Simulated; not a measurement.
# RbCd4P3, a composed functional: a self-consistent calculation at fixed positions

Program: an electronic-structure code (development build), plane waves with its own PAW datasets. The cell is a known structure type with other elements put in, at an estimated volume. It was generated, and needn't be a real material.

## Input

Lengths are in Å, energies in eV and positions fractional. Keys for the starting density, mixing and convergence are left out.

```yaml
crystal:
  lattice:
    - [4.461635, 0.0, 0.0]
    - [-2.230817, 3.863892, 0.0]
    - [-2.230817, 1.287964, 12.278]
  atoms:
    - { symbol: Rb, position: [0.5, 0.5, 0.5] }
    - { symbol: Cd, position: [0.08647, 0.91353, 0.25941] }
    - { symbol: Cd, position: [0.91353, 0.08647, 0.74059] }
    - { symbol: Cd, position: [0.30242, 0.69758, 0.90726] }
    - { symbol: Cd, position: [0.69758, 0.30242, 0.09274] }
    - { symbol: P, position: [0.231, 0.769, 0.693] }
    - { symbol: P, position: [0.769, 0.231, 0.307] }
    - { symbol: P, position: [0.0, 0.0, 0.0] }
kpoints:
  mp_grid: { grid: [3, 3, 1], shift: [0, 0, 0] }
magnetization:
  spin_polarized: false
scf:
  occupations: { method: fermi_dirac }
hamiltonian:
  pseudopotentials: { kind: paw }
  xc: { exchange: pbe, correlation: pbe, exx: { coeff: 0.241 } }
basis:
  ecutwfc: 420
```

## Result

The hybrid ran on the mesh above. Its free energy and density were then corrected to a 5×5×2 mesh, by adding the change that a PBE run showed between the two meshes.

- Free energy: -38569.7636 eV per cell, -4821.2204 eV per atom (its zero depends on the PAW datasets)
- Valence electrons: 104
- k-points at the start of the run: 4
- Spin: not polarised

Electrons near each atom are the smooth valence density's integral over a sphere (radii in Å: Rb 1.40, Cd 1.40, P 1.39). The spheres may overlap, only waves up to 11 Å⁻¹ are summed, and the values aren't ionic charges.

| Atom | Electrons |
|---|---|
| Rb 1 | 7.47 |
| Cd 2 | 18.71 |
| Cd 3 | 18.71 |
| Cd 4 | 18.64 |
| Cd 5 | 18.64 |
| P 6 | 4.44 |
| P 7 | 4.44 |
| P 8 | 4.38 |

Long-wave Fourier components of the smooth valence density, as its integral over the cell times exp(-iG·r), in electrons:

| h k l | d, Å | Re | Im |
|---|---|---|---|
| 0 0 1 | 12.278 | 23.1 | 0.00 |
| 0 0 2 | 6.139 | -16.6 | 0.00 |
| 0 0 3 | 4.093 | 2.72 | 0.00 |
| 1 -1 -1 | 3.843 | 14.5 | 0.00 |
| 0 1 0 | 3.843 | 14.5 | 0.00 |
| 1 0 0 | 3.843 | 14.5 | 0.00 |
| 0 1 1 | 3.782 | -7.18 | 0.00 |
| 1 0 -1 | 3.782 | -7.18 | 0.00 |
| 1 -1 0 | 3.782 | -7.18 | 0.00 |
| 0 1 -1 | 3.563 | 2.64 | 0.00 |
| 1 0 1 | 3.563 | 2.64 | 0.00 |
| 1 -1 -2 | 3.563 | 2.64 | 0.00 |
| 0 1 2 | 3.422 | -55.4 | 0.00 |
| 1 0 -2 | 3.422 | -55.4 | 0.00 |

This state isn't known to be the ground state.
